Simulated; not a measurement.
# H2As, a composed functional: a self-consistent calculation at fixed positions

Program: an electronic-structure code (development build), plane waves with its own PAW datasets. The cell is a known structure type with other elements put in, then strained and with its atoms displaced. It was generated, and needn't be a real material.

## Input

Lengths are in Å, energies in eV and positions fractional. Keys for the starting density, mixing and convergence are left out.

```yaml
crystal:
  lattice:
    - [-0.001764, 2.117158, 2.114446]
    - [2.054399, 0.019885, 2.092796]
    - [2.053248, 2.094358, 0.021036]
  atoms:
    - { symbol: H, position: [0.237785, 0.300309, 0.232118] }
    - { symbol: H, position: [0.731514, 0.822516, 0.732989] }
    - { symbol: As, position: [0.989306, 0.938509, 0.073188] }
kpoints:
  mp_grid: { grid: [7, 7, 7], shift: [0.0, 0.5, 0.5] }
magnetization:
  spin_polarized: false
scf:
  occupations: { method: cold, width: 0.2777 }
  lower_state_search: "off"
hamiltonian:
  pseudopotentials: { kind: paw }
  xc: { exchange: r2scan, correlation: pbesol }
basis:
  ecutwfc: 500
```

## Result

- Free energy: -4898.1060 eV per cell, -1632.7020 eV per atom (its zero depends on the PAW datasets)
- Energy extrapolated to zero smearing: -4898.1070 eV per cell
- Valence electrons: 17
- k-points at the start of the run: 172
- Spin: not polarised

Electrons near each atom are the smooth valence density's integral over a sphere (radii in Å: H 0.66, As 1.40). The spheres may overlap, only waves up to 11 Å⁻¹ are summed, and the values aren't ionic charges.

| Atom | Electrons |
|---|---|
| H 1 | 0.83 |
| H 2 | 0.81 |
| As 3 | 14.92 |

Long-wave Fourier components of the smooth valence density, as its integral over the cell times exp(-iG·r), in electrons:

| h k l | d, Å | Re | Im |
|---|---|---|---|
| 1 0 0 | 2.420 | 8.57 | 0.57 |
| 1 1 1 | 2.417 | 8.55 | -0.05 |
| 0 1 0 | 2.388 | 7.94 | 3.14 |
| 0 0 1 | 2.386 | 7.62 | -3.75 |
| 1 0 1 | 2.095 | 5.98 | -3.11 |
| 1 1 0 | 2.093 | 5.80 | 3.60 |
| 0 1 1 | 2.055 | 6.46 | -0.27 |
| 2 1 1 | 1.496 | 5.60 | 0.25 |
| 1 -1 0 | 1.468 | 5.15 | -1.23 |
| 1 0 -1 | 1.466 | 4.80 | 2.42 |
| 1 1 2 | 1.466 | 4.94 | -2.21 |
| 1 2 1 | 1.466 | 5.00 | 1.46 |
| 0 1 -1 | 1.466 | 3.70 | 3.32 |
| 2 0 1 | 1.269 | 3.70 | -1.27 |

This state isn't known to be the ground state.
